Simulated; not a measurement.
# BZnF6, r2SCAN: a self-consistent calculation at fixed positions

Program: an electronic-structure code (development build), plane waves with its own PAW datasets. The cell is a known structure type with other elements put in, at an estimated volume. It was generated, and needn't be a real material.

## Input

Lengths are in Å, energies in eV and positions fractional. Keys for the starting density, mixing and convergence are left out.

```yaml
crystal:
  lattice:
    - [4.28467, 0.0, 0.0]
    - [-0.59409, 4.243285, 0.0]
    - [-0.59409, -0.683058, 4.187945]
  atoms:
    - { symbol: B, position: [0.0, 0.0, 0.0] }
    - { symbol: Zn, position: [0.5, 0.5, 0.5] }
    - { symbol: F, position: [0.746, 0.746, 0.085] }
    - { symbol: F, position: [0.085, 0.746, 0.746] }
    - { symbol: F, position: [0.746, 0.085, 0.746] }
    - { symbol: F, position: [0.254, 0.254, 0.915] }
    - { symbol: F, position: [0.254, 0.915, 0.254] }
    - { symbol: F, position: [0.915, 0.254, 0.254] }
kpoints:
  mp_grid: { grid: [4, 4, 4], shift: [0.5, 0.5, 0.5] }
magnetization:
  spin_polarized: false
scf:
  occupations: { method: gaussian, width: 0.1344 }
  lower_state_search: "off"
hamiltonian:
  pseudopotentials: { kind: paw }
  xc: r2scan
basis:
  ecutwfc: 500
```

## Result

- Free energy: -8337.5468 eV per cell, -1042.1934 eV per atom (its zero depends on the PAW datasets)
- Energy extrapolated to zero smearing: -8337.5256 eV per cell
- Valence electrons: 57
- k-points at the start of the run: 10
- Spin: not polarised

Electrons near each atom are the smooth valence density's integral over a sphere (radii in Å: B 1.15, Zn 1.40, F 0.96). The spheres may overlap, only waves up to 11 Å⁻¹ are summed, and the values aren't ionic charges.

| Atom | Electrons |
|---|---|
| B 1 | 4.94 |
| Zn 2 | 10.34 |
| F 3 | 6.75 |
| F 4 | 6.75 |
| F 5 | 6.75 |
| F 6 | 6.75 |
| F 7 | 6.75 |
| F 8 | 6.75 |

Long-wave Fourier components of the smooth valence density, as its integral over the cell times exp(-iG·r), in electrons:

| h k l | d, Å | Re | Im |
|---|---|---|---|
| 0 1 0 | 4.188 | 2.20 | 0.00 |
| 1 0 0 | 4.188 | 2.20 | 0.00 |
| 0 0 1 | 4.188 | 2.20 | 0.00 |
| 1 -1 0 | 3.233 | 8.96 | 0.00 |
| 0 1 -1 | 3.233 | 8.96 | 0.00 |
| 1 0 -1 | 3.233 | 8.96 | 0.00 |
| 0 1 1 | 2.748 | 8.49 | 0.00 |
| 1 0 1 | 2.748 | 8.49 | 0.00 |
| 1 1 0 | 2.748 | 8.49 | 0.00 |
| 1 1 -1 | 2.559 | 1.90 | 0.00 |
| 1 -1 1 | 2.559 | 1.90 | 0.00 |
| 1 -1 -1 | 2.559 | 1.90 | 0.00 |
| 1 1 1 | 2.103 | -28.6 | 0.00 |
| 0 2 0 | 2.094 | -5.49 | 0.00 |

This state isn't known to be the ground state.
